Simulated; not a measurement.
# MgSnNi2, r2SCAN0: a self-consistent calculation at fixed positions

Program: an electronic-structure code (development build), plane waves with its own PAW datasets. The cell is strained, with displaced atoms. It was generated, and needn't be a real material.

## Input

Lengths are in Å, energies in eV and positions fractional. Keys for the starting density, mixing and convergence are left out.

```yaml
crystal:
  lattice:
    - [0.047335, 2.907502, 2.963857]
    - [3.045542, -0.012201, 3.023394]
    - [3.020837, 2.942334, 0.012503]
  atoms:
    - { symbol: Mg, position: [0.534901, 0.467609, 0.50819] }
    - { symbol: Sn, position: [0.024372, 0.01533, 0.967559] }
    - { symbol: Ni, position: [0.24405, 0.237051, 0.245905] }
    - { symbol: Ni, position: [0.717173, 0.752037, 0.767021] }
kpoints:
  mp_grid: { grid: [3, 3, 3], shift: [0, 0, 0] }
magnetization:
  spin_polarized: false
scf:
  occupations: { method: cold, width: 0.1092 }
hamiltonian:
  pseudopotentials: { kind: paw }
  xc: r2scan0
basis:
  ecutwfc: 500
```

## Result

The hybrid ran on the mesh above. Its free energy and density were then corrected to a 5×5×5 mesh, by adding the change that an r2SCAN run showed between the two meshes.

- Free energy: -19649.9170 eV per cell, -4912.4792 eV per atom (its zero depends on the PAW datasets)
- Valence electrons: 60
- k-points at the start of the run: 14
- Spin: not polarised

Electrons near each atom are the smooth valence density's integral over a sphere (radii in Å: Mg 1.40, Sn 1.40, Ni 1.38). The spheres may overlap, only waves up to 11 Å⁻¹ are summed, and the values aren't ionic charges.

| Atom | Electrons |
|---|---|
| Mg 1 | 9.50 |
| Sn 2 | 12.70 |
| Ni 3 | 18.03 |
| Ni 4 | 18.05 |

Long-wave Fourier components of the smooth valence density, as the integral over the cell of the density times exp(-iG·r), in electrons:

| h k l | d, Å | Re | Im |
|---|---|---|---|
| 0 1 0 | 3.472 | 3.07 | -2.39 |
| 1 1 1 | 3.453 | 0.71 | 0.00 |
| 0 0 1 | 3.435 | 3.29 | 2.16 |
| 1 0 0 | 3.381 | -0.90 | -0.02 |
| 0 1 1 | 3.009 | -12.2 | 2.17 |
| 1 1 0 | 2.986 | -12.1 | -6.45 |
| 1 0 1 | 2.931 | -12.3 | -3.72 |
| 1 2 1 | 2.146 | 33.6 | 3.33 |
| 0 1 -1 | 2.109 | 33.0 | 1.49 |
| 1 1 2 | 2.108 | 33.2 | 1.81 |
| 1 0 -1 | 2.095 | 32.3 | 0.60 |
| 1 -1 0 | 2.091 | 32.5 | -0.82 |
| 2 1 1 | 2.075 | 32.1 | 2.39 |
| 1 2 2 | 1.822 | 1.94 | 0.13 |

This state isn't known to be the ground state. Spin polarisation was switched off, and a magnetic state may lie much lower.
